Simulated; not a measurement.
# Rh4Y2, a composed functional: a self-consistent calculation at fixed positions

Program: an electronic-structure code (development build), plane waves with its own PAW datasets. The cell is strained, with displaced atoms. It was generated, and needn't be a real material.

## Input

Lengths are in Å, energies in eV and positions fractional. Keys for the starting density, mixing and convergence are left out.

```yaml
crystal:
  lattice:
    - [0.075776, 3.689129, 3.680395]
    - [3.822576, 0.014936, 3.741235]
    - [3.746024, 3.673417, 0.091488]
  atoms:
    - { symbol: Rh, position: [0.615683, 0.622733, 0.631584] }
    - { symbol: Rh, position: [0.144539, 0.605537, 0.642015] }
    - { symbol: Rh, position: [0.62839, 0.59954, 0.134748] }
    - { symbol: Rh, position: [0.620209, 0.131548, 0.624765] }
    - { symbol: "Y", position: [0.996662, 0.005064, 0.008734] }
    - { symbol: "Y", position: [0.236737, 0.258211, 0.242526] }
kpoints:
  mp_grid: { grid: [4, 4, 4], shift: [0.0, 0.0, 0.0] }
magnetization:
  spin_polarized: false
scf:
  occupations: { method: fermi_dirac }
  lower_state_search: "off"
hamiltonian:
  pseudopotentials: { kind: paw }
  xc: { exchange: { rpw86: 0.24, slater: 0.76 }, correlation: pbesol }
basis:
  ecutwfc: 420
```

## Result

- Free energy: -32668.4469 eV per cell, -5444.7411 eV per atom (its zero depends on the PAW datasets)
- Energy extrapolated to zero smearing: -32668.3797 eV per cell
- Valence electrons: 90
- k-points at the start of the run: 36
- Spin: not polarised

Electrons near each atom are the smooth valence density's integral over a sphere (radii in Å: Rh 1.40, Y 1.40). The spheres may overlap, only waves up to 11 Å⁻¹ are summed, and the values aren't ionic charges.

| Atom | Electrons |
|---|---|
| Rh 1 | 16.49 |
| Rh 2 | 16.56 |
| Rh 3 | 16.54 |
| Rh 4 | 16.52 |
| Y 5 | 9.04 |
| Y 6 | 9.07 |

Long-wave Fourier components of the smooth valence density, as its integral over the cell times exp(-iG·r), in electrons:

| h k l | d, Å | Re | Im |
|---|---|---|---|
| 1 1 1 | 4.335 | -12.9 | -11.4 |
| 0 1 0 | 4.312 | -15.1 | 8.02 |
| 1 0 0 | 4.220 | -12.8 | 10.0 |
| 0 0 1 | 4.195 | -10.4 | 11.9 |
| 0 1 1 | 3.744 | -0.92 | -0.61 |
| 1 0 1 | 3.674 | 4.49 | -1.44 |
| 1 1 0 | 3.663 | 2.74 | -0.13 |
| 1 2 1 | 2.674 | 8.70 | 2.13 |
| 1 -1 0 | 2.623 | 8.83 | 1.18 |
| 1 1 2 | 2.622 | 8.45 | -2.11 |
| 2 1 1 | 2.605 | 8.85 | 2.53 |
| 0 1 -1 | 2.583 | 8.49 | 0.64 |
| 1 0 -1 | 2.566 | 8.40 | 1.43 |
| 1 2 2 | 2.277 | 16.3 | -14.1 |

This state isn't known to be the ground state.
